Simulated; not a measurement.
# Sn2S6Li4, a composed functional: a self-consistent calculation at fixed positions

Program: an electronic-structure code (development build), plane waves with its own PAW datasets. The cell is a known structure type with other elements put in, at an estimated volume, with no exact symmetry. It was generated, and needn't be a real material.

## Input

Lengths are in Å, energies in eV and positions fractional. Keys for the starting density, mixing and convergence are left out.

```yaml
crystal:
  lattice:
    - [-0.03097652, 6.80267752, 0.08267588]
    - [5.86366883, -3.42822527, -0.04577587]
    - [3.73797468, -0.09351964, -6.23039566]
  atoms:
    - { symbol: Sn, position: [0.18366, 0.509876, 0.824234] }
    - { symbol: Sn, position: [0.305731, 0.465045, 0.343977] }
    - { symbol: S, position: [0.173293, 0.204417, 0.750174] }
    - { symbol: S, position: [0.028031, 0.216743, 0.230076] }
    - { symbol: S, position: [0.534218, 0.86016, 0.694759] }
    - { symbol: S, position: [0.339598, 0.900021, 0.216048] }
    - { symbol: S, position: [0.866201, 0.547415, 0.733774] }
    - { symbol: S, position: [0.717865, 0.55705, 0.236209] }
    - { symbol: Li, position: [0.507546, 0.126541, 0.826531] }
    - { symbol: Li, position: [0.613549, 0.103728, 0.334028] }
    - { symbol: Li, position: [0.795785, 0.756011, 0.901455] }
    - { symbol: Li, position: [0.975128, 0.783605, 0.369683] }
kpoints:
  mp_grid: { grid: [3, 4, 3], shift: [0.0, 0.5, 0.0] }
magnetization:
  spin_polarized: false
scf:
  occupations: { method: fermi_dirac }
  lower_state_search: "off"
hamiltonian:
  pseudopotentials: { kind: paw }
  xc:
    exchange: { pbe: { weight: 1.0, kappa: 0.563, mu: 0.2103 } }
    correlation: pbe
basis:
  ecutwfc: 420
```

## Result

- Free energy: -18232.1909 eV per cell, -1519.3492 eV per atom (its zero depends on the PAW datasets)
- Energy extrapolated to zero smearing: -18232.1908 eV per cell
- Valence electrons: 76
- k-points at the start of the run: 18
- Spin: not polarised

Electrons near each atom are the smooth valence density's integral over a sphere (radii in Å: Sn 1.40, S 1.32, Li 1.40). The spheres may overlap, only waves up to 11 Å⁻¹ are summed, and the values aren't ionic charges.

| Atom | Electrons |
|---|---|
| Sn 1 | 12.65 |
| Sn 2 | 12.31 |
| S 3 | 5.39 |
| S 4 | 5.45 |
| S 5 | 5.57 |
| S 6 | 5.33 |
| S 7 | 5.40 |
| S 8 | 5.32 |
| Li 9 | 2.78 |
| Li 10 | 3.20 |
| Li 11 | 3.16 |
| Li 12 | 3.25 |

Long-wave Fourier components of the smooth valence density, as its integral over the cell times exp(-iG·r), in electrons:

| h k l | d, Å | Re | Im |
|---|---|---|---|
| 0 0 1 | 6.226 | -1.15 | 0.24 |
| 1 0 0 | 5.641 | 1.37 | -16.6 |
| 1 -1 0 | 5.616 | 0.15 | 14.7 |
| 0 1 1 | 5.540 | -1.96 | -1.34 |
| 0 1 0 | 5.013 | -17.5 | 0.39 |
| 1 -1 -1 | 5.010 | -0.71 | 5.98 |
| 1 0 1 | 4.887 | 4.13 | 6.01 |
| 1 0 -1 | 3.712 | 3.11 | -3.42 |
| 1 -1 1 | 3.647 | -5.06 | -7.80 |
| 0 1 2 | 3.604 | 9.74 | -11.3 |
| 2 -1 0 | 3.401 | 24.8 | -0.77 |
| 1 -2 -1 | 3.396 | 7.44 | -23.8 |
| 1 1 1 | 3.367 | -5.26 | -15.6 |
| 0 1 -1 | 3.185 | 2.26 | 2.20 |

This state isn't known to be the ground state.
